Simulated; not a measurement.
# Au2O2K6, PBE: a self-consistent calculation at fixed positions

Program: an electronic-structure code (development build), plane waves with its own PAW datasets. The cell is disordered. It was generated, and needn't be a real material.

## Input

Lengths are in Å, energies in eV and positions fractional. Keys for the starting density, mixing and convergence are left out.

```yaml
crystal:
  lattice:
    - [6.874734, -0.61497, 0.103915]
    - [-0.543244, 5.925491, -0.361042]
    - [0.425137, 0.979866, 7.533453]
  atoms:
    - { symbol: Au, position: [0.039885, 0.83125, 0.861171] }
    - { symbol: Au, position: [0.269797, 0.304444, 0.255546] }
    - { symbol: O, position: [0.339725, 0.943028, 0.24994] }
    - { symbol: O, position: [0.810254, 0.411741, 0.307411] }
    - { symbol: K, position: [0.690059, 0.821285, 0.304174] }
    - { symbol: K, position: [0.572108, 0.785453, 0.793352] }
    - { symbol: K, position: [0.098815, 0.647341, 0.482676] }
    - { symbol: K, position: [0.149759, 0.351513, 0.879554] }
    - { symbol: K, position: [0.526721, 0.291087, 0.567139] }
    - { symbol: K, position: [0.645552, 0.285099, 0.012134] }
kpoints:
  mp_grid: { grid: [3, 3, 3], shift: [0.0, 0.0, 0.5] }
magnetization:
  spin_polarized: false
scf:
  occupations: { method: fermi_dirac }
  lower_state_search: "off"
hamiltonian:
  pseudopotentials: { kind: paw }
  xc: pbe
basis:
  ecutwfc: 420
```

## Result

- Free energy: -36656.8817 eV per cell, -3665.6882 eV per atom (its zero depends on the PAW datasets)
- Energy extrapolated to zero smearing: -36656.8114 eV per cell
- Valence electrons: 104
- k-points at the start of the run: 14
- Spin: not polarised

Electrons near each atom are the smooth valence density's integral over a sphere (radii in Å: Au 1.40, O 0.95, K 1.40). The spheres may overlap, only waves up to 11 Å⁻¹ are summed, and the values aren't ionic charges.

| Atom | Electrons |
|---|---|
| Au 1 | 17.77 |
| Au 2 | 17.71 |
| O 3 | 5.39 |
| O 4 | 5.42 |
| K 5 | 7.85 |
| K 6 | 7.86 |
| K 7 | 7.89 |
| K 8 | 7.90 |
| K 9 | 7.89 |
| K 10 | 7.88 |

Long-wave Fourier components of the smooth valence density, as the integral over the cell of the density times exp(-iG·r), in electrons:

| h k l | d, Å | Re | Im |
|---|---|---|---|
| 0 0 1 | 7.574 | 6.60 | -8.51 |
| 1 0 0 | 6.772 | 2.54 | -13.7 |
| 0 1 0 | 5.847 | -4.57 | -2.60 |
| 1 0 1 | 5.239 | 1.84 | 10.3 |
| 1 -1 0 | 4.896 | 8.20 | -14.7 |
| 1 0 -1 | 4.878 | 13.6 | -11.9 |
| 0 1 1 | 4.806 | -12.7 | 6.39 |
| 0 1 -1 | 4.469 | 26.9 | -5.92 |
| 1 -1 -1 | 4.132 | 1.07 | 2.27 |
| 1 -1 1 | 4.091 | 9.48 | -3.88 |
| 1 1 0 | 4.070 | -11.2 | 16.9 |
| 0 0 2 | 3.787 | -19.2 | 27.0 |
| 1 1 1 | 3.736 | -1.73 | 16.8 |
| 1 1 -1 | 3.450 | 13.4 | -19.0 |

This state isn't known to be the ground state.
